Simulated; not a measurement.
# NHo, a composed functional: a self-consistent calculation at fixed positions

Program: an electronic-structure code (development build), plane waves with its own PAW datasets. The cell is a known structure type with other elements put in, at an estimated volume. It was generated, and needn't be a real material.

## Input

Lengths are in Å, energies in eV and positions fractional. Keys for the starting density, mixing and convergence are left out.

```yaml
crystal:
  lattice:
    - [0.0, 2.507035, 2.507035]
    - [2.507035, 0.0, 2.507035]
    - [2.507035, 2.507035, 0.0]
  atoms:
    - { symbol: "N", position: [0.0, 0.0, 0.0] }
    - { symbol: Ho, position: [0.5, 0.5, 0.5], spin: 4.0 }
kpoints:
  mp_grid: { grid: [4, 4, 4], shift: [0, 0, 0] }
magnetization:
  spin_polarized: true
scf:
  occupations: { method: fermi_dirac, width: 0.072 }
hamiltonian:
  pseudopotentials: { kind: paw }
  xc: { exchange: pbesol, correlation: pbesol, exx: { coeff: 0.062 } }
basis:
  ecutwfc: 420
```

## Result

The hybrid ran on the mesh above. Its free energy and density were then corrected to a 6×6×6 mesh, by adding the change that a PBEsol run showed between the two meshes.

- Free energy: -11597.1968 eV per cell, -5798.5984 eV per atom (its zero depends on the PAW datasets)
- Valence electrons: 26
- Spin: collinear
- Total spin moment of the cell: about 4.0 μB

Electrons near each atom are the smooth valence density's integral over a sphere (radii in Å: N 1.02, Ho 1.40). The spheres may overlap, only waves up to 11 Å⁻¹ are summed, and the values aren't ionic charges. The spin moments are the program's own, from other spheres that don't overlap.

| Atom | Electrons | Spin moment, μB |
|---|---|---|
| N 1 | 4.74 | 0.03 |
| Ho 2 | 18.83 | 3.91 |

Long-wave Fourier components of the smooth valence density, as its integral over the cell times exp(-iG·r), in electrons:

| h k l | d, Å | Re | Im |
|---|---|---|---|
| 0 0 1 | 2.895 | -9.72 | 0.00 |
| 0 1 0 | 2.895 | -9.72 | 0.00 |
| 1 0 0 | 2.895 | -9.72 | 0.00 |
| 1 1 1 | 2.895 | -9.72 | 0.00 |
| 0 1 1 | 2.507 | 14.6 | 0.00 |
| 1 0 1 | 2.507 | 14.6 | 0.00 |
| 1 1 0 | 2.507 | 14.6 | 0.00 |
| 1 2 1 | 1.773 | 9.38 | 0.00 |
| 2 1 1 | 1.773 | 9.38 | 0.00 |
| 0 1 -1 | 1.773 | 9.38 | 0.00 |
| 1 0 -1 | 1.773 | 9.38 | 0.00 |
| 1 1 2 | 1.773 | 9.38 | 0.00 |
| 1 -1 0 | 1.773 | 9.38 | 0.00 |
| 0 1 2 | 1.512 | -5.07 | 0.00 |

This state isn't known to be the ground state. An open f shell has many self-consistent states, and a run often ends in a higher one.
